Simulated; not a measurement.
# Cu4Ni4S8, r2SCAN: a self-consistent calculation at fixed positions

Program: an electronic-structure code (development build), plane waves with its own PAW datasets. The cell is a known structure type with other elements put in, at an estimated volume. It was generated, and needn't be a real material.

## Input

Lengths are in Å, energies in eV and positions fractional. Keys for the starting density, mixing and convergence are left out.

```yaml
crystal:
  lattice:
    - [5.31568, 0.0, 0.0]
    - [0.0, 5.31568, 0.0]
    - [0.0, 0.0, 10.620787]
  atoms:
    - { symbol: Cu, position: [0.0, 0.0, 0.0] }
    - { symbol: Cu, position: [0.0, 0.0, 0.5] }
    - { symbol: Cu, position: [0.0, 0.0, 0.25] }
    - { symbol: Cu, position: [0.0, 0.0, 0.75] }
    - { symbol: Ni, position: [0.0, 0.5, 0.0001] }
    - { symbol: Ni, position: [0.5, 0.0, 0.9999] }
    - { symbol: Ni, position: [0.0, 0.5, 0.4999] }
    - { symbol: Ni, position: [0.5, 0.0, 0.5001] }
    - { symbol: S, position: [0.2487, 0.2597, 0.1254] }
    - { symbol: S, position: [0.2597, 0.7513, 0.8746] }
    - { symbol: S, position: [0.7513, 0.7403, 0.1254] }
    - { symbol: S, position: [0.7403, 0.2487, 0.8746] }
    - { symbol: S, position: [0.2487, 0.7403, 0.3746] }
    - { symbol: S, position: [0.2597, 0.2487, 0.6254] }
    - { symbol: S, position: [0.7513, 0.2597, 0.3746] }
    - { symbol: S, position: [0.7403, 0.7513, 0.6254] }
kpoints:
  mp_grid: { grid: [4, 4, 2], shift: [0.5, 0.5, 0.5] }
magnetization:
  spin_polarized: false
scf:
  occupations: { method: fermi_dirac }
  lower_state_search: "off"
hamiltonian:
  pseudopotentials: { kind: paw }
  xc: r2scan
basis:
  ecutwfc: 500
```

## Result

- Free energy: -57155.8219 eV per cell, -3572.2389 eV per atom (its zero depends on the PAW datasets)
- Energy extrapolated to zero smearing: -57155.5292 eV per cell
- Valence electrons: 196
- k-points at the start of the run: 3
- Spin: not polarised

Electrons near each atom are the smooth valence density's integral over a sphere (radii in Å: Cu 1.40, Ni 1.38, S 1.32). The spheres may overlap, only waves up to 11 Å⁻¹ are summed, and the values aren't ionic charges.

| Atom | Electrons |
|---|---|
| Cu 1 | 18.93 |
| Cu 2 | 18.93 |
| Cu 3 | 18.76 |
| Cu 4 | 18.76 |
| Ni 5 | 17.72 |
| Ni 6 | 17.72 |
| Ni 7 | 17.72 |
| Ni 8 | 17.72 |
| S 9 | 5.31 |
| S 10 | 5.31 |
| S 11 | 5.31 |
| S 12 | 5.31 |
| S 13 | 5.31 |
| S 14 | 5.31 |
| S 15 | 5.31 |
| S 16 | 5.31 |

Long-wave Fourier components of the smooth valence density, as its integral over the cell times exp(-iG·r), in electrons:

| h k l | d, Å | Re | Im |
|---|---|---|---|
| 0 1 0 | 5.316 | 67.8 | 0.00 |
| 1 0 0 | 5.316 | 67.8 | 0.00 |
| 0 0 2 | 5.310 | 64.6 | 0.00 |
| 0 1 1 | 4.753 | 0.00 | 0.89 |
| 0 1 -1 | 4.753 | 0.00 | -0.89 |
| 1 0 1 | 4.753 | 0.00 | -0.89 |
| 1 0 -1 | 4.753 | 0.00 | 0.89 |
| 1 1 0 | 3.759 | 4.00 | 0.00 |
| 1 -1 0 | 3.759 | 4.00 | 0.00 |
| 1 1 2 | 3.068 | -54.7 | 21.3 |
| 1 1 -2 | 3.068 | -54.7 | -21.3 |
| 1 -1 2 | 3.068 | -54.7 | -21.3 |
| 1 -1 -2 | 3.068 | -54.7 | 21.3 |
| 0 1 3 | 2.947 | 0.00 | 0.64 |

This state isn't known to be the ground state.
